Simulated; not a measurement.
# B2C6Sr2Na2, a composed functional: a self-consistent calculation at fixed positions

Program: an electronic-structure code (development build), plane waves with its own PAW datasets. The cell is a known structure type with other elements put in, then strained and with its atoms displaced. It was generated, and needn't be a real material.

## Input

Lengths are in Å, energies in eV and positions fractional. Keys for the starting density, mixing and convergence are left out.

```yaml
crystal:
  lattice:
    - [4.659441, 2.819037, 0.050535]
    - [4.58258, -2.686889, 0.079101]
    - [0.845631, 0.044597, -5.906192]
  atoms:
    - { symbol: B, position: [0.824043, 0.847347, 0.755237] }
    - { symbol: B, position: [0.166601, 0.166935, 0.245146] }
    - { symbol: C, position: [0.706519, 0.703044, 0.678551] }
    - { symbol: C, position: [0.297519, 0.29839, 0.319642] }
    - { symbol: Sr, position: [0.17047, 0.162254, 0.761081] }
    - { symbol: Sr, position: [0.835245, 0.832227, 0.245539] }
    - { symbol: C, position: [0.692575, 0.106517, 0.790995] }
    - { symbol: C, position: [0.892229, 0.31743, 0.20824] }
    - { symbol: C, position: [0.318112, 0.888534, 0.208076] }
    - { symbol: C, position: [0.117876, 0.679641, 0.789032] }
    - { symbol: Na, position: [0.501526, 0.503536, 0.997561] }
    - { symbol: Na, position: [0.50432, 0.504611, 0.497477] }
kpoints:
  mp_grid: { grid: [4, 4, 3], shift: [0.0, 0.5, 0.5] }
magnetization:
  spin_polarized: false
scf:
  occupations: { method: fermi_dirac }
  lower_state_search: "off"
hamiltonian:
  pseudopotentials: { kind: paw }
  xc: { exchange: { pbe: 0.71, b88: 0.29 }, correlation: pbe }
basis:
  ecutwfc: 420
```

## Result

- Free energy: -11869.2224 eV per cell, -989.1019 eV per atom (its zero depends on the PAW datasets)
- Energy extrapolated to zero smearing: -11869.0878 eV per cell
- Valence electrons: 68
- k-points at the start of the run: 24
- Spin: not polarised

Electrons near each atom are the smooth valence density's integral over a sphere (radii in Å: B 1.15, C 1.06, Sr 1.40, Na 1.40). The spheres may overlap, only waves up to 11 Å⁻¹ are summed, and the values aren't ionic charges.

| Atom | Electrons |
|---|---|
| B 1 | 5.17 |
| B 2 | 5.15 |
| C 3 | 3.85 |
| C 4 | 3.84 |
| Sr 5 | 8.15 |
| Sr 6 | 8.15 |
| C 7 | 4.02 |
| C 8 | 3.86 |
| C 9 | 3.87 |
| C 10 | 3.72 |
| Na 11 | 8.82 |
| Na 12 | 8.75 |

Long-wave Fourier components of the smooth valence density, as its integral over the cell times exp(-iG·r), in electrons:

| h k l | d, Å | Re | Im |
|---|---|---|---|
| 0 0 1 | 5.917 | 1.51 | -0.01 |
| 1 0 0 | 4.775 | -6.13 | 0.21 |
| 0 1 0 | 4.664 | -5.94 | 0.45 |
| 1 1 0 | 4.582 | 4.93 | -0.63 |
| 1 1 1 | 3.870 | 1.65 | 0.10 |
| 1 0 1 | 3.862 | 2.03 | -0.54 |
| 0 1 1 | 3.766 | 2.11 | 0.05 |
| 1 0 -1 | 3.585 | 1.18 | -0.20 |
| 0 1 -1 | 3.568 | 1.19 | -0.65 |
| 1 1 -1 | 3.418 | 3.38 | -0.32 |
| 0 0 2 | 2.959 | -9.67 | 0.67 |
| 1 -1 0 | 2.752 | 20.5 | 0.35 |
| 2 1 0 | 2.702 | -21.0 | 0.82 |
| 1 1 2 | 2.644 | 12.5 | -0.32 |

This state isn't known to be the ground state.
